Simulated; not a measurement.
# TmCl2, PBE +U with spin-orbit coupling: a self-consistent calculation at fixed positions

Program: an electronic-structure code (development build), plane waves with its own PAW datasets. The cell is a known structure type with other elements put in, at an estimated volume. It was generated, and needn't be a real material.

## Input

Lengths are in Å, energies in eV and positions fractional. Keys for the starting density, mixing and convergence are left out.

```yaml
crystal:
  lattice:
    - [0.0, 3.23135104, 3.23135104]
    - [3.23135104, 0.0, 3.23135104]
    - [3.23135104, 3.23135104, 0.0]
  atoms:
    - { symbol: Tm, position: [0.0, 0.0, 0.0] }
    - { symbol: Cl, position: [0.25, 0.25, 0.25] }
    - { symbol: Cl, position: [0.75, 0.75, 0.75] }
kpoints:
  mp_grid: { grid: [5, 5, 5], shift: [0.0, 0.0, 0.0] }
magnetization:
  noncollinear: true
  spin_orbit: true
scf:
  occupations: { method: fermi_dirac, width: 0.0476 }
hamiltonian:
  pseudopotentials: { kind: paw_fr }
  xc: pbe
  hubbard:
    projectors: all-electron-ortho-atomic
    sites: [{ species: Tm, l: f, u_eff: 4.59 }]
basis:
  ecutwfc: 420
```

## Result

- Free energy: -15090.5862 eV per cell, -5030.1954 eV per atom (its zero depends on the PAW datasets)
- Energy extrapolated to zero smearing: -15090.5521 eV per cell
- Valence electrons: 37
- k-points at the start of the run: 63 (the crystal's symmetry wasn't imposed)
- Spin: spinor wavefunctions, with every site's spin moment under 0.01 μB

Electrons near each atom are the smooth valence density's integral over a sphere (radii in Å: Tm 1.40, Cl 1.28). The spheres may overlap, only waves up to 11 Å⁻¹ are summed, and the values aren't ionic charges.

| Atom | Electrons |
|---|---|
| Tm 1 | 20.88 |
| Cl 2 | 6.33 |
| Cl 3 | 6.33 |

Eigenvalues of the Hubbard occupation matrices (spin and orbital together):

- Tm 1 4f: 0.48 0.48 1.00 1.00 1.00 1.00 1.00 1.00 1.00 1.00 1.00 1.00 1.00 1.00

Long-wave Fourier components of the smooth valence density, as the integral over the cell of the density times exp(-iG·r), in electrons:

| h k l | d, Å | Re | Im |
|---|---|---|---|
| 0 0 1 | 3.731 | 17.7 | 0.00 |
| 0 1 0 | 3.731 | 17.7 | 0.00 |
| 1 0 0 | 3.731 | 17.7 | 0.00 |
| 1 1 1 | 3.731 | 17.7 | 0.00 |
| 0 1 1 | 3.231 | 8.69 | 0.00 |
| 1 0 1 | 3.231 | 8.69 | 0.00 |
| 1 1 0 | 3.231 | 8.69 | 0.00 |
| 0 1 -1 | 2.285 | 17.5 | 0.00 |
| 1 0 -1 | 2.285 | 17.5 | 0.00 |
| 1 1 2 | 2.285 | 17.5 | 0.00 |
| 1 2 1 | 2.285 | 17.5 | 0.00 |
| 1 -1 0 | 2.285 | 17.5 | 0.00 |
| 2 1 1 | 2.285 | 17.5 | 0.00 |
| 0 1 2 | 1.949 | 11.5 | 0.00 |

A later search on this cell and these settings reached a lower state, so the state above isn't the ground state. An open f shell has many self-consistent states, and a run often ends in a higher one.
